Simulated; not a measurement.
# Rh3Pa, r2SCAN: a self-consistent calculation at fixed positions

Program: an electronic-structure code (development build), plane waves with its own PAW datasets. The cell is a known structure type with other elements put in, then strained and with its atoms displaced. It was generated, and needn't be a real material.

## Input

Lengths are in Å, energies in eV and positions fractional. Keys for the starting density, mixing and convergence are left out.

```yaml
crystal:
  lattice:
    - [4.149443, 0.172983, 0.071238]
    - [0.172983, 4.255313, 0.036592]
    - [0.071238, 0.036592, 4.10811]
  atoms:
    - { symbol: Rh, position: [0.039578, 0.494605, 0.438366] }
    - { symbol: Rh, position: [0.492892, 0.972496, 0.495902] }
    - { symbol: Rh, position: [0.527999, 0.478898, 0.918147] }
    - { symbol: Pa, position: [0.001398, 0.959061, 0.973528] }
kpoints:
  mp_grid: { grid: [4, 4, 5], shift: [0.0, 0.0, 0.0] }
magnetization:
  spin_polarized: false
scf:
  occupations: { method: fermi_dirac }
  lower_state_search: "off"
hamiltonian:
  pseudopotentials: { kind: paw }
  xc: r2scan
basis:
  ecutwfc: 500
```

## Result

- Free energy: -32906.3151 eV per cell, -8226.5788 eV per atom (its zero depends on the PAW datasets)
- Energy extrapolated to zero smearing: -32906.2460 eV per cell
- Valence electrons: 64
- k-points at the start of the run: 42
- Spin: not polarised

Electrons near each atom are the smooth valence density's integral over a sphere (radii in Å: Rh 1.40, Pa 1.40). The spheres may overlap, only waves up to 11 Å⁻¹ are summed, and the values aren't ionic charges.

| Atom | Electrons |
|---|---|
| Rh 1 | 16.30 |
| Rh 2 | 16.32 |
| Rh 3 | 16.29 |
| Pa 4 | 9.78 |

Long-wave Fourier components of the smooth valence density, as its integral over the cell times exp(-iG·r), in electrons:

| h k l | d, Å | Re | Im |
|---|---|---|---|
| 0 1 0 | 4.244 | -6.22 | 2.02 |
| 1 0 0 | 4.137 | -6.10 | -1.59 |
| 0 0 1 | 4.106 | -6.75 | 2.36 |
| 1 1 0 | 3.091 | -5.76 | 0.72 |
| 0 1 1 | 2.974 | -5.09 | -2.24 |
| 1 0 1 | 2.964 | -5.49 | -3.55 |
| 0 1 -1 | 2.929 | -5.90 | -0.90 |
| 1 0 -1 | 2.867 | -1.75 | 12.2 |
| 1 -1 0 | 2.848 | -6.23 | -0.11 |
| 1 1 1 | 2.514 | 28.6 | 9.08 |
| 1 1 -1 | 2.428 | 25.8 | -7.60 |
| 1 -1 1 | 2.354 | 27.4 | 1.47 |
| 1 -1 -1 | 2.327 | 22.5 | -13.5 |
| 0 2 0 | 2.122 | 22.8 | 5.81 |

This state isn't known to be the ground state.
